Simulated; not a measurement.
# Cd2C2O6, PBE: a self-consistent calculation at fixed positions

Program: an electronic-structure code (development build), plane waves with its own PAW datasets. The cell is strained, with displaced atoms. It was generated, and needn't be a real material.

## Input

Lengths are in Å, energies in eV and positions fractional. Keys for the starting density, mixing and convergence are left out.

```yaml
crystal:
  lattice:
    - [2.018384, -4.522471, 0.003211]
    - [2.013678, -1.82463, -4.11322]
    - [4.133252, 1.780931, 4.091724]
  atoms:
    - { symbol: Cd, position: [0.003239, 0.983141, 0.981861] }
    - { symbol: Cd, position: [0.477757, 0.989333, 0.50136] }
    - { symbol: C, position: [0.782572, 0.467566, 0.724802] }
    - { symbol: C, position: [0.243985, 0.542715, 0.256484] }
    - { symbol: O, position: [0.251268, 0.498954, 0.75164] }
    - { symbol: O, position: [0.23455, 0.013009, 0.750834] }
    - { symbol: O, position: [0.716659, 0.033441, 0.770934] }
    - { symbol: O, position: [0.791928, 0.487948, 0.246105] }
    - { symbol: O, position: [0.793582, 0.978813, 0.215948] }
    - { symbol: O, position: [0.233239, 0.971949, 0.27545] }
kpoints:
  mp_grid: { grid: [4, 5, 4], shift: [0.5, 0.0, 0.0] }
magnetization:
  spin_polarized: false
scf:
  occupations: { method: gaussian, width: 0.0111 }
  lower_state_search: "off"
hamiltonian:
  pseudopotentials: { kind: paw }
  xc: pbe
basis:
  ecutwfc: 420
```

## Result

- Free energy: -20380.5436 eV per cell, -2038.0544 eV per atom (its zero depends on the PAW datasets)
- Energy extrapolated to zero smearing: -20380.5434 eV per cell
- Valence electrons: 84
- k-points at the start of the run: 40
- Spin: not polarised

Electrons near each atom are the smooth valence density's integral over a sphere (radii in Å: Cd 1.40, C 1.06, O 0.95). The spheres may overlap, only waves up to 11 Å⁻¹ are summed, and the values aren't ionic charges.

| Atom | Electrons |
|---|---|
| Cd 1 | 20.31 |
| Cd 2 | 19.88 |
| C 3 | 2.75 |
| C 4 | 2.78 |
| O 5 | 5.57 |
| O 6 | 5.65 |
| O 7 | 5.53 |
| O 8 | 5.50 |
| O 9 | 5.59 |
| O 10 | 5.56 |

Long-wave Fourier components of the smooth valence density, as its integral over the cell times exp(-iG·r), in electrons:

| h k l | d, Å | Re | Im |
|---|---|---|---|
| 0 0 1 | 5.401 | 0.47 | 2.24 |
| 1 1 0 | 4.157 | 2.09 | -1.70 |
| 1 0 0 | 4.129 | 3.40 | -2.98 |
| 0 1 -1 | 4.110 | -2.58 | -1.57 |
| 1 0 1 | 3.793 | 34.9 | 2.33 |
| 0 1 0 | 3.781 | 34.9 | 2.42 |
| 1 1 -1 | 3.765 | 34.5 | 7.03 |
| 1 1 1 | 2.965 | 21.0 | 6.22 |
| 1 0 -1 | 2.932 | 21.2 | 5.01 |
| 0 1 -2 | 2.924 | 21.8 | -1.55 |
| 0 0 2 | 2.701 | -2.62 | 2.76 |
| 1 0 2 | 2.591 | 0.24 | 1.04 |
| 0 1 1 | 2.589 | 3.39 | 1.94 |
| 1 1 -2 | 2.567 | -2.00 | -4.41 |

This state isn't known to be the ground state.
